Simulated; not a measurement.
# Cu2FeC6N6, PBE: a self-consistent calculation at fixed positions

Program: an electronic-structure code (development build), plane waves with its own PAW datasets. The cell matches entry 1010358 of the Crystallography Open Database, at 0.975 times its volume per atom.

## Input

Lengths are in Å, energies in eV and positions fractional. Keys for the starting density, mixing and convergence are left out.

```yaml
crystal:
  lattice:
    - [0.0, 4.947832, 4.947832]
    - [4.947832, 0.0, 4.947832]
    - [4.947832, 4.947832, 0.0]
  atoms:
    - { symbol: Cu, position: [0.5, 0.5, 0.5] }
    - { symbol: Cu, position: [0.25, 0.25, 0.25] }
    - { symbol: Fe, position: [0.0, 0.0, 0.0] }
    - { symbol: C, position: [0.81, 0.19, 0.19] }
    - { symbol: C, position: [0.81, 0.19, 0.81] }
    - { symbol: C, position: [0.19, 0.81, 0.81] }
    - { symbol: C, position: [0.19, 0.81, 0.19] }
    - { symbol: C, position: [0.81, 0.81, 0.19] }
    - { symbol: C, position: [0.19, 0.19, 0.81] }
    - { symbol: "N", position: [0.69, 0.31, 0.31] }
    - { symbol: "N", position: [0.69, 0.31, 0.69] }
    - { symbol: "N", position: [0.31, 0.69, 0.69] }
    - { symbol: "N", position: [0.31, 0.69, 0.31] }
    - { symbol: "N", position: [0.69, 0.69, 0.31] }
    - { symbol: "N", position: [0.31, 0.31, 0.69] }
kpoints:
  mp_grid: { grid: [3, 3, 3], shift: [0.0, 0.0, 0.0] }
magnetization:
  spin_polarized: false
scf:
  occupations: { method: fermi_dirac }
  lower_state_search: "off"
hamiltonian:
  pseudopotentials: { kind: paw }
  xc: pbe
basis:
  ecutwfc: 420
```

## Result

- Free energy: -21529.1374 eV per cell, -1435.2758 eV per atom (its zero depends on the PAW datasets)
- Energy extrapolated to zero smearing: -21528.9607 eV per cell
- Valence electrons: 108
- k-points at the start of the run: 4
- Spin: not polarised

Electrons near each atom are the smooth valence density's integral over a sphere (radii in Å: Cu 1.40, Fe 1.40, C 1.06, N 1.02). The spheres may overlap, only waves up to 11 Å⁻¹ are summed, and the values aren't ionic charges.

| Atom | Electrons |
|---|---|
| Cu 1 | 20.28 |
| Cu 2 | 17.70 |
| Fe 3 | 17.63 |
| C 4 | 4.55 |
| C 5 | 4.55 |
| C 6 | 4.55 |
| C 7 | 4.55 |
| C 8 | 4.55 |
| C 9 | 4.55 |
| N 10 | 5.34 |
| N 11 | 5.34 |
| N 12 | 5.34 |
| N 13 | 5.34 |
| N 14 | 5.34 |
| N 15 | 5.34 |

Long-wave Fourier components of the smooth valence density, as its integral over the cell times exp(-iG·r), in electrons:

| h k l | d, Å | Re | Im |
|---|---|---|---|
| 0 0 1 | 5.713 | -5.31 | -17.1 |
| 0 1 0 | 5.713 | -5.31 | -17.1 |
| 1 0 0 | 5.713 | -5.31 | -17.1 |
| 1 1 1 | 5.713 | -5.31 | 17.1 |
| 0 1 1 | 4.948 | 33.2 | 0.00 |
| 1 0 1 | 4.948 | 33.2 | 0.00 |
| 1 1 0 | 4.948 | 33.2 | 0.00 |
| 0 1 -1 | 3.499 | 37.2 | 0.00 |
| 1 0 -1 | 3.499 | 37.2 | 0.00 |
| 1 1 2 | 3.499 | 37.2 | 0.00 |
| 1 2 1 | 3.499 | 37.2 | 0.00 |
| 1 -1 0 | 3.499 | 37.2 | 0.00 |
| 2 1 1 | 3.499 | 37.2 | 0.00 |
| 0 1 2 | 2.984 | -2.45 | 14.5 |

This state isn't known to be the ground state.
